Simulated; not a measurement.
# La4S4B4, r2SCAN: a self-consistent calculation at fixed positions

Program: an electronic-structure code (development build), plane waves with its own PAW datasets. The cell is a known structure type with other elements put in, at an estimated volume. It was generated, and needn't be a real material.

## Input

Lengths are in Å, energies in eV and positions fractional. Keys for the starting density, mixing and convergence are left out.

```yaml
crystal:
  lattice:
    - [0.0, 5.829915, 0.0]
    - [6.48177, -2.914957, 0.0]
    - [0.0, 0.0, -5.82501]
  atoms:
    - { symbol: La, position: [0.3392, 0.6784, 0.0] }
    - { symbol: La, position: [0.1608, 0.3216, 0.5] }
    - { symbol: La, position: [0.6608, 0.3216, 0.0] }
    - { symbol: La, position: [0.8392, 0.6784, 0.5] }
    - { symbol: S, position: [0.375, 0.0, 0.6253] }
    - { symbol: S, position: [0.125, 0.0, 0.1253] }
    - { symbol: S, position: [0.625, 0.0, 0.3747] }
    - { symbol: S, position: [0.875, 0.0, 0.8747] }
    - { symbol: B, position: [0.4946, 0.5, 0.75] }
    - { symbol: B, position: [0.0054, 0.5, 0.25] }
    - { symbol: B, position: [0.5054, 0.5, 0.25] }
    - { symbol: B, position: [0.9946, 0.5, 0.75] }
kpoints:
  mp_grid: { grid: [4, 3, 3], shift: [0.0, 0.0, 0.5] }
magnetization:
  spin_polarized: false
scf:
  occupations: { method: cold, width: 0.0945 }
  lower_state_search: "off"
hamiltonian:
  pseudopotentials: { kind: paw }
  xc: r2scan
basis:
  ecutwfc: 500
```

## Result

- Free energy: -29303.0560 eV per cell, -2441.9213 eV per atom (its zero depends on the PAW datasets)
- Energy extrapolated to zero smearing: -29303.0554 eV per cell
- Valence electrons: 80
- k-points at the start of the run: 14
- Spin: not polarised

Electrons near each atom are the smooth valence density's integral over a sphere (radii in Å: La 1.40, S 1.32, B 1.15). The spheres may overlap, only waves up to 11 Å⁻¹ are summed, and the values aren't ionic charges.

| Atom | Electrons |
|---|---|
| La 1 | 8.61 |
| La 2 | 8.61 |
| La 3 | 8.61 |
| La 4 | 8.61 |
| S 5 | 5.43 |
| S 6 | 5.43 |
| S 7 | 5.43 |
| S 8 | 5.43 |
| B 9 | 2.83 |
| B 10 | 2.83 |
| B 11 | 2.83 |
| B 12 | 2.83 |

Long-wave Fourier components of the smooth valence density, as its integral over the cell times exp(-iG·r), in electrons:

| h k l | d, Å | Re | Im |
|---|---|---|---|
| 0 1 0 | 6.482 | -5.42 | 0.00 |
| 1 0 1 | 3.927 | -5.21 | 0.00 |
| 1 0 -1 | 3.927 | -5.21 | 0.00 |
| 1 -1 1 | 3.927 | -5.22 | 0.00 |
| 1 -1 -1 | 3.927 | -5.22 | 0.00 |
| 0 2 0 | 3.241 | 6.53 | 0.00 |
| 1 1 1 | 2.982 | 20.8 | 0.00 |
| 1 1 -1 | 2.982 | 20.8 | 0.00 |
| 1 -2 1 | 2.982 | 20.8 | 0.00 |
| 1 -2 -1 | 2.982 | 20.8 | 0.00 |
| 2 -1 0 | 2.915 | 9.94 | 0.00 |
| 0 0 2 | 2.913 | 9.90 | 0.00 |
| 2 0 0 | 2.659 | -1.08 | 0.00 |
| 2 -2 0 | 2.659 | -1.08 | 0.00 |

This state isn't known to be the ground state.
